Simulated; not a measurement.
# Zn2Al4F8, r2SCAN: a self-consistent calculation at fixed positions

Program: an electronic-structure code (development build), plane waves with its own PAW datasets. The cell is a known structure type with other elements put in, at an estimated volume. It was generated, and needn't be a real material.

## Input

Lengths are in Å, energies in eV and positions fractional. Keys for the starting density, mixing and convergence are left out.

```yaml
crystal:
  lattice:
    - [0.0, 4.286117, 4.286117]
    - [4.286117, 0.0, 4.286117]
    - [4.286117, 4.286117, 0.0]
  atoms:
    - { symbol: Zn, position: [0.125, 0.125, 0.125] }
    - { symbol: Zn, position: [0.875, 0.875, 0.875] }
    - { symbol: Al, position: [0.5, 0.5, 0.5] }
    - { symbol: Al, position: [0.0, 0.5, 0.5] }
    - { symbol: Al, position: [0.5, 0.5, 0.0] }
    - { symbol: Al, position: [0.5, 0.0, 0.5] }
    - { symbol: F, position: [0.2634, 0.2634, 0.2634] }
    - { symbol: F, position: [0.2902, 0.7366, 0.7366] }
    - { symbol: F, position: [0.2634, 0.2634, 0.7098] }
    - { symbol: F, position: [0.7366, 0.2902, 0.7366] }
    - { symbol: F, position: [0.7098, 0.2634, 0.2634] }
    - { symbol: F, position: [0.7366, 0.7366, 0.7366] }
    - { symbol: F, position: [0.2634, 0.7098, 0.2634] }
    - { symbol: F, position: [0.7366, 0.7366, 0.2902] }
kpoints:
  mp_grid: { grid: [4, 4, 4], shift: [0.0, 0.0, 0.0] }
magnetization:
  spin_polarized: false
scf:
  occupations: { method: fermi_dirac }
  lower_state_search: "off"
hamiltonian:
  pseudopotentials: { kind: paw }
  xc: r2scan
basis:
  ecutwfc: 500
```

## Result

- Free energy: -15284.1350 eV per cell, -1091.7239 eV per atom (its zero depends on the PAW datasets)
- Energy extrapolated to zero smearing: -15284.0568 eV per cell
- Valence electrons: 92
- k-points at the start of the run: 8
- Spin: not polarised

Electrons near each atom are the smooth valence density's integral over a sphere (radii in Å: Zn 1.40, Al 1.40, F 0.96). The spheres may overlap, only waves up to 11 Å⁻¹ are summed, and the values aren't ionic charges.

| Atom | Electrons |
|---|---|
| Zn 1 | 11.51 |
| Zn 2 | 11.51 |
| Al 3 | 2.62 |
| Al 4 | 2.62 |
| Al 5 | 2.62 |
| Al 6 | 2.62 |
| F 7 | 6.81 |
| F 8 | 6.81 |
| F 9 | 6.81 |
| F 10 | 6.81 |
| F 11 | 6.81 |
| F 12 | 6.81 |
| F 13 | 6.81 |
| F 14 | 6.81 |

Long-wave Fourier components of the smooth valence density, as its integral over the cell times exp(-iG·r), in electrons:

| h k l | d, Å | Re | Im |
|---|---|---|---|
| 0 0 1 | 4.949 | 5.35 | 0.00 |
| 0 1 0 | 4.949 | 5.35 | 0.00 |
| 1 0 0 | 4.949 | 5.35 | 0.00 |
| 1 1 1 | 4.949 | -5.35 | 0.00 |
| 1 2 1 | 3.031 | -18.3 | 0.00 |
| 2 1 1 | 3.031 | -18.3 | 0.00 |
| 0 1 -1 | 3.031 | 18.3 | 0.00 |
| 1 0 -1 | 3.031 | 18.3 | 0.00 |
| 1 1 2 | 3.031 | -18.3 | 0.00 |
| 1 -1 0 | 3.031 | 18.3 | 0.00 |
| 0 1 2 | 2.585 | -9.47 | 0.00 |
| 0 2 1 | 2.585 | -9.47 | 0.00 |
| 1 0 2 | 2.585 | -9.47 | 0.00 |
| 1 1 -1 | 2.585 | 9.47 | 0.00 |

This state isn't known to be the ground state.
